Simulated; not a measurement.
# N2Li8H2, PBE: a self-consistent calculation at fixed positions

Program: an electronic-structure code (development build), plane waves with its own PAW datasets. The cell is strained, with displaced atoms. It was generated, and needn't be a real material.

## Input

Lengths are in Å, energies in eV and positions fractional. Keys for the starting density, mixing and convergence are left out.

```yaml
crystal:
  lattice:
    - [0.026745, 4.800717, -0.066698]
    - [4.783708, 0.026745, -0.045389]
    - [2.451192, 2.481276, -4.88976]
  atoms:
    - { symbol: "N", position: [0.849388, 0.611734, 0.764596] }
    - { symbol: "N", position: [0.120576, 0.344539, 0.273515] }
    - { symbol: Li, position: [0.808786, 0.987536, 0.402395] }
    - { symbol: Li, position: [0.506106, 0.725445, 0.951481] }
    - { symbol: Li, position: [0.212684, 0.528205, 0.481195] }
    - { symbol: Li, position: [0.087763, 0.353255, 0.95026] }
    - { symbol: Li, position: [0.152905, 0.99723, 0.557307] }
    - { symbol: Li, position: [0.485548, 0.24283, 0.072066] }
    - { symbol: Li, position: [0.765453, 0.460779, 0.56813] }
    - { symbol: Li, position: [0.878533, 0.655927, 0.092954] }
    - { symbol: H, position: [0.36468, 0.116327, 0.723353] }
    - { symbol: H, position: [0.670877, 0.867421, 0.280287] }
kpoints:
  mp_grid: { grid: [4, 4, 4], shift: [0.5, 0.5, 0.5] }
magnetization:
  spin_polarized: false
scf:
  occupations: { method: fermi_dirac }
  lower_state_search: "off"
hamiltonian:
  pseudopotentials: { kind: paw }
  xc: pbe
total_charge: 1
basis:
  ecutwfc: 420
```

## Result

- Free energy: -2443.0054 eV per cell, -203.5838 eV per atom (its zero depends on the PAW datasets)
- Energy extrapolated to zero smearing: -2442.9130 eV per cell
- Valence electrons: 35
- k-points at the start of the run: 32
- Spin: not polarised

Electrons near each atom are the smooth valence density's integral over a sphere (radii in Å: N 1.02, Li 1.40, H 0.66). The spheres may overlap, only waves up to 11 Å⁻¹ are summed, and the values aren't ionic charges.

| Atom | Electrons |
|---|---|
| N 1 | 4.78 |
| N 2 | 4.75 |
| Li 3 | 3.48 |
| Li 4 | 3.48 |
| Li 5 | 3.25 |
| Li 6 | 3.27 |
| Li 7 | 3.56 |
| Li 8 | 3.42 |
| Li 9 | 3.54 |
| Li 10 | 3.10 |
| H 11 | 0.60 |
| H 12 | 0.67 |

Long-wave Fourier components of the smooth valence density, as its integral over the cell times exp(-iG·r), in electrons:

| h k l | d, Å | Re | Im |
|---|---|---|---|
| 0 0 1 | 4.832 | -0.67 | -0.67 |
| 1 0 1 | 4.346 | -6.99 | 0.20 |
| 0 1 1 | 4.319 | -7.48 | -1.21 |
| 0 1 0 | 4.255 | -7.31 | -0.64 |
| 1 0 0 | 4.252 | 6.70 | 1.26 |
| 1 1 1 | 3.406 | 0.48 | 0.25 |
| 1 -1 0 | 3.370 | 2.43 | -0.02 |
| 1 1 2 | 2.828 | 5.85 | -0.33 |
| 1 -1 1 | 2.772 | 7.53 | -1.50 |
| 1 -1 -1 | 2.756 | -7.28 | 0.43 |
| 1 1 0 | 2.742 | -9.53 | -1.40 |
| 1 0 2 | 2.709 | -2.12 | -0.94 |
| 0 1 2 | 2.695 | 0.05 | 0.81 |
| 0 1 -1 | 2.649 | 1.40 | 1.88 |

This state isn't known to be the ground state.
